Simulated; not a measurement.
# BiK2NaF6, PBE: a self-consistent calculation at fixed positions

Program: an electronic-structure code (development build), plane waves with its own PAW datasets. The cell is a known structure type with other elements put in, then strained and with its atoms displaced. It was generated, and needn't be a real material.

## Input

Lengths are in Å, energies in eV and positions fractional. Keys for the starting density, mixing and convergence are left out.

```yaml
crystal:
  lattice:
    - [0.104663, 4.545175, 4.35137]
    - [4.4629, -0.048979, 4.505012]
    - [4.425116, 4.661033, -0.011195]
  atoms:
    - { symbol: Bi, position: [0.979138, 0.015996, 0.017091] }
    - { symbol: K, position: [0.241836, 0.246722, 0.238526] }
    - { symbol: K, position: [0.738925, 0.762081, 0.779165] }
    - { symbol: Na, position: [0.458648, 0.499011, 0.536095] }
    - { symbol: F, position: [0.803525, 0.216663, 0.269376] }
    - { symbol: F, position: [0.205591, 0.774873, 0.273021] }
    - { symbol: F, position: [0.251268, 0.709839, 0.786621] }
    - { symbol: F, position: [0.753356, 0.257277, 0.748716] }
    - { symbol: F, position: [0.252981, 0.196331, 0.755819] }
    - { symbol: F, position: [0.739912, 0.754132, 0.270222] }
kpoints:
  mp_grid: { grid: [4, 4, 4], shift: [0.5, 0.5, 0.0] }
magnetization:
  spin_polarized: false
scf:
  occupations: { method: fermi_dirac }
  lower_state_search: "off"
hamiltonian:
  pseudopotentials: { kind: paw }
  xc: pbe
basis:
  ecutwfc: 420
```

## Result

- Free energy: -21817.4058 eV per cell, -2181.7406 eV per atom (its zero depends on the PAW datasets)
- Energy extrapolated to zero smearing: -21817.4058 eV per cell
- Valence electrons: 84
- k-points at the start of the run: 32
- Spin: not polarised

Electrons near each atom are the smooth valence density's integral over a sphere (radii in Å: Bi 1.40, K 1.40, Na 1.40, F 0.96). The spheres may overlap, only waves up to 11 Å⁻¹ are summed, and the values aren't ionic charges.

| Atom | Electrons |
|---|---|
| Bi 1 | 12.92 |
| K 2 | 7.79 |
| K 3 | 7.78 |
| Na 4 | 8.48 |
| F 5 | 6.75 |
| F 6 | 6.69 |
| F 7 | 6.70 |
| F 8 | 6.68 |
| F 9 | 6.75 |
| F 10 | 6.69 |

Long-wave Fourier components of the smooth valence density, as its integral over the cell times exp(-iG·r), in electrons:

| h k l | d, Å | Re | Im |
|---|---|---|---|
| 0 1 0 | 5.267 | 7.08 | -0.85 |
| 0 0 1 | 5.202 | 4.61 | 0.47 |
| 1 1 1 | 5.194 | 2.18 | -0.48 |
| 1 0 0 | 5.030 | 7.06 | -0.64 |
| 1 0 1 | 4.625 | 17.3 | -5.52 |
| 1 1 0 | 4.430 | 17.7 | 0.76 |
| 0 1 1 | 4.390 | 17.0 | -4.66 |
| 0 1 -1 | 3.260 | 13.9 | 4.20 |
| 1 1 2 | 3.209 | 14.0 | 1.16 |
| 1 2 1 | 3.170 | 15.1 | -7.19 |
| 1 -1 0 | 3.159 | 14.9 | 4.97 |
| 2 1 1 | 3.142 | 13.2 | -2.52 |
| 1 0 -1 | 3.068 | 12.6 | 7.19 |
| 1 0 2 | 2.796 | -2.35 | 1.17 |

This state isn't known to be the ground state.
